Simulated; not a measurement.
# Al2LuSi2, PBE: a self-consistent calculation at fixed positions

Program: an electronic-structure code (development build), plane waves with its own PAW datasets. The cell is a known structure type with other elements put in, at an estimated volume. It was generated, and needn't be a real material.

## Input

Lengths are in Å, energies in eV and positions fractional. Keys for the starting density, mixing and convergence are left out.

```yaml
crystal:
  lattice:
    - [4.040138, 0.0, 0.0]
    - [-2.020069, 3.498866, 0.0]
    - [0.0, 0.0, 6.424401]
  atoms:
    - { symbol: Al, position: [0.3333, 0.6667, 0.6415] }
    - { symbol: Al, position: [0.6667, 0.3333, 0.3585] }
    - { symbol: Lu, position: [0.0, 0.0, 0.0] }
    - { symbol: Si, position: [0.3333, 0.6667, 0.25137] }
    - { symbol: Si, position: [0.6667, 0.3333, 0.74863] }
kpoints:
  mp_grid: { grid: [5, 5, 3], shift: [0.0, 0.0, 0.5] }
magnetization:
  spin_polarized: false
scf:
  occupations: { method: fermi_dirac }
  lower_state_search: "off"
hamiltonian:
  pseudopotentials: { kind: paw }
  xc: pbe
basis:
  ecutwfc: 420
```

## Result

- Free energy: -17080.5559 eV per cell, -3416.1112 eV per atom (its zero depends on the PAW datasets)
- Energy extrapolated to zero smearing: -17080.5316 eV per cell
- Valence electrons: 39
- k-points at the start of the run: 24
- Spin: not polarised

Electrons near each atom are the smooth valence density's integral over a sphere (radii in Å: Al 1.40, Lu 1.40, Si 1.40). The spheres may overlap, only waves up to 11 Å⁻¹ are summed, and the values aren't ionic charges.

| Atom | Electrons |
|---|---|
| Al 1 | 2.34 |
| Al 2 | 2.34 |
| Lu 3 | 22.97 |
| Si 4 | 3.69 |
| Si 5 | 3.69 |

Long-wave Fourier components of the smooth valence density, as its integral over the cell times exp(-iG·r), in electrons:

| h k l | d, Å | Re | Im |
|---|---|---|---|
| 0 0 1 | 6.424 | 19.9 | 0.00 |
| 1 0 0 | 3.499 | 16.1 | 0.00 |
| 0 1 0 | 3.499 | 16.1 | 0.00 |
| 1 -1 0 | 3.499 | 16.1 | 0.00 |
| 0 0 2 | 3.212 | 14.8 | 0.00 |
| 1 0 1 | 3.073 | 16.4 | 0.00 |
| 1 0 -1 | 3.073 | 19.1 | 0.00 |
| 0 1 1 | 3.073 | 19.1 | 0.00 |
| 0 1 -1 | 3.073 | 16.4 | 0.00 |
| 1 -1 1 | 3.073 | 19.1 | 0.00 |
| 1 -1 -1 | 3.073 | 16.4 | 0.00 |
| 1 0 2 | 2.366 | 15.0 | 0.00 |
| 1 0 -2 | 2.366 | 15.0 | 0.00 |
| 0 1 2 | 2.366 | 15.0 | 0.00 |

This state isn't known to be the ground state.
